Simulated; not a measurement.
# B3NaBa4N6, a composed functional: a self-consistent calculation at fixed positions

Program: an electronic-structure code (development build), plane waves with its own PAW datasets. The cell matches entry 8103444 of the Crystallography Open Database, at 0.984 times its volume per atom.

## Input

Lengths are in Å, energies in eV and positions fractional. Keys for the starting density, mixing and convergence are left out.

```yaml
crystal:
  lattice:
    - [-3.937324, 3.937324, 3.937324]
    - [3.937324, -3.937324, 3.937324]
    - [3.937324, 3.937324, -3.937324]
  atoms:
    - { symbol: B, position: [0.0, 0.5, 0.5] }
    - { symbol: B, position: [0.5, 0.0, 0.5] }
    - { symbol: B, position: [0.5, 0.5, 0.0] }
    - { symbol: Na, position: [0.0, 0.0, 0.0] }
    - { symbol: Ba, position: [0.5, 0.5, 0.5] }
    - { symbol: Ba, position: [0.5, 0.0, 0.0] }
    - { symbol: Ba, position: [0.0, 0.0, 0.5] }
    - { symbol: Ba, position: [0.0, 0.5, 0.0] }
    - { symbol: "N", position: [0.0, 0.3311, 0.3311] }
    - { symbol: "N", position: [0.3311, 0.0, 0.3311] }
    - { symbol: "N", position: [0.0, 0.6689, 0.6689] }
    - { symbol: "N", position: [0.6689, 0.0, 0.6689] }
    - { symbol: "N", position: [0.3311, 0.3311, 0.0] }
    - { symbol: "N", position: [0.6689, 0.6689, 0.0] }
kpoints:
  mp_grid: { grid: [3, 3, 3], shift: [0.5, 0.5, 0.5] }
magnetization:
  spin_polarized: false
scf:
  occupations: { method: fermi_dirac }
  lower_state_search: "off"
hamiltonian:
  pseudopotentials: { kind: paw }
  xc: { exchange: b88, correlation: lda }
basis:
  ecutwfc: 420
```

## Result

- Free energy: -28495.6332 eV per cell, -2035.4024 eV per atom (its zero depends on the PAW datasets)
- Energy extrapolated to zero smearing: -28495.6332 eV per cell
- Valence electrons: 88
- k-points at the start of the run: 4
- Spin: not polarised

Electrons near each atom are the smooth valence density's integral over a sphere (radii in Å: B 1.15, Na 1.40, Ba 1.40, N 1.02). The spheres may overlap, only waves up to 11 Å⁻¹ are summed, and the values aren't ionic charges.

| Atom | Electrons |
|---|---|
| B 1 | 4.52 |
| B 2 | 4.52 |
| B 3 | 4.52 |
| Na 4 | 8.32 |
| Ba 5 | 7.42 |
| Ba 6 | 7.42 |
| Ba 7 | 7.42 |
| Ba 8 | 7.42 |
| N 9 | 5.13 |
| N 10 | 5.13 |
| N 11 | 5.13 |
| N 12 | 5.13 |
| N 13 | 5.13 |
| N 14 | 5.13 |

Long-wave Fourier components of the smooth valence density, as its integral over the cell times exp(-iG·r), in electrons:

| h k l | d, Å | Re | Im |
|---|---|---|---|
| 0 0 1 | 5.568 | 5.99 | 0.00 |
| 0 1 0 | 5.568 | 5.99 | 0.00 |
| 0 1 -1 | 5.568 | 5.99 | 0.00 |
| 1 0 0 | 5.568 | 5.99 | 0.00 |
| 1 0 -1 | 5.568 | 5.99 | 0.00 |
| 1 -1 0 | 5.568 | 5.99 | 0.00 |
| 1 -1 -1 | 3.937 | 4.62 | 0.00 |
| 1 1 -1 | 3.937 | 4.62 | 0.00 |
| 1 -1 1 | 3.937 | 4.62 | 0.00 |
| 2 -1 -1 | 3.215 | -6.09 | 0.00 |
| 1 0 -2 | 3.215 | -6.09 | 0.00 |
| 1 -2 0 | 3.215 | -6.09 | 0.00 |
| 2 0 -1 | 3.215 | -6.09 | 0.00 |
| 2 -1 0 | 3.215 | -6.09 | 0.00 |

This state isn't known to be the ground state.
